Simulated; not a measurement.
# Fe2O6Ba2, r2SCAN: a self-consistent calculation at fixed positions

Program: an electronic-structure code (development build), plane waves with its own PAW datasets. The cell matches entry 4124844 of the Crystallography Open Database, at 0.963 times its volume per atom.

## Input

Lengths are in Å, energies in eV and positions fractional. Keys for the starting density, mixing and convergence are left out.

```yaml
crystal:
  lattice:
    - [7.94031509, 0.0, 0.0]
    - [0.0, 3.97015754, 0.0]
    - [0.0, 0.0, 3.97015754]
  atoms:
    - { symbol: Fe, position: [0.25, 0.5, 0.5] }
    - { symbol: Fe, position: [0.75, 0.5, 0.5] }
    - { symbol: O, position: [0.25, 0.5, 0.0] }
    - { symbol: O, position: [0.75, 0.5, 0.0] }
    - { symbol: O, position: [0.0, 0.5, 0.5] }
    - { symbol: O, position: [0.5, 0.5, 0.5] }
    - { symbol: O, position: [0.25, 0.0, 0.5] }
    - { symbol: O, position: [0.75, 0.0, 0.5] }
    - { symbol: Ba, position: [0.0, 0.0, 0.0] }
    - { symbol: Ba, position: [0.5, 0.0, 0.0] }
kpoints:
  mp_grid: { grid: [3, 5, 5], shift: [0.5, 0.0, 0.0] }
magnetization:
  spin_polarized: true
scf:
  occupations: { method: fermi_dirac }
hamiltonian:
  pseudopotentials: { kind: paw }
  xc: r2scan
basis:
  ecutwfc: 500
```

## Result

- Free energy: -24318.4984 eV per cell, -2431.8498 eV per atom (its zero depends on the PAW datasets)
- Energy extrapolated to zero smearing: -24318.4645 eV per cell
- Valence electrons: 88
- k-points at the start of the run: 12
- Spin: collinear
- Total spin moment of the cell: about 8.0 μB

Electrons near each atom are the smooth valence density's integral over a sphere (radii in Å: Fe 1.40, O 0.95, Ba 1.40). The spheres may overlap, only waves up to 11 Å⁻¹ are summed, and the values aren't ionic charges. The spin moments are the program's own, from other spheres that don't overlap.

| Atom | Electrons | Spin moment, μB |
|---|---|---|
| Fe 1 | 16.00 | 3.33 |
| Fe 2 | 16.00 | 3.33 |
| O 3 | 5.67 | 0.13 |
| O 4 | 5.67 | 0.13 |
| O 5 | 5.67 | 0.12 |
| O 6 | 5.67 | 0.12 |
| O 7 | 5.67 | 0.13 |
| O 8 | 5.67 | 0.13 |
| Ba 9 | 7.44 | 0.01 |
| Ba 10 | 7.44 | 0.01 |

Long-wave Fourier components of the smooth valence density, as its integral over the cell times exp(-iG·r), in electrons:

| h k l | d, Å | Re | Im |
|---|---|---|---|
| 2 0 0 | 3.970 | -25.1 | 0.00 |
| 0 0 1 | 3.970 | -25.1 | 0.00 |
| 0 1 0 | 3.970 | -25.1 | 0.00 |
| 2 0 1 | 2.807 | 18.8 | 0.00 |
| 2 0 -1 | 2.807 | 18.8 | 0.00 |
| 2 1 0 | 2.807 | 18.8 | 0.00 |
| 2 -1 0 | 2.807 | 18.8 | 0.00 |
| 0 1 1 | 2.807 | 18.8 | 0.00 |
| 0 1 -1 | 2.807 | 18.8 | 0.00 |
| 2 1 1 | 2.292 | 6.28 | 0.00 |
| 2 1 -1 | 2.292 | 6.28 | 0.00 |
| 2 -1 1 | 2.292 | 6.28 | 0.00 |
| 2 -1 -1 | 2.292 | 6.28 | 0.00 |
| 4 0 0 | 1.985 | 36.2 | 0.00 |

This state isn't known to be the ground state.
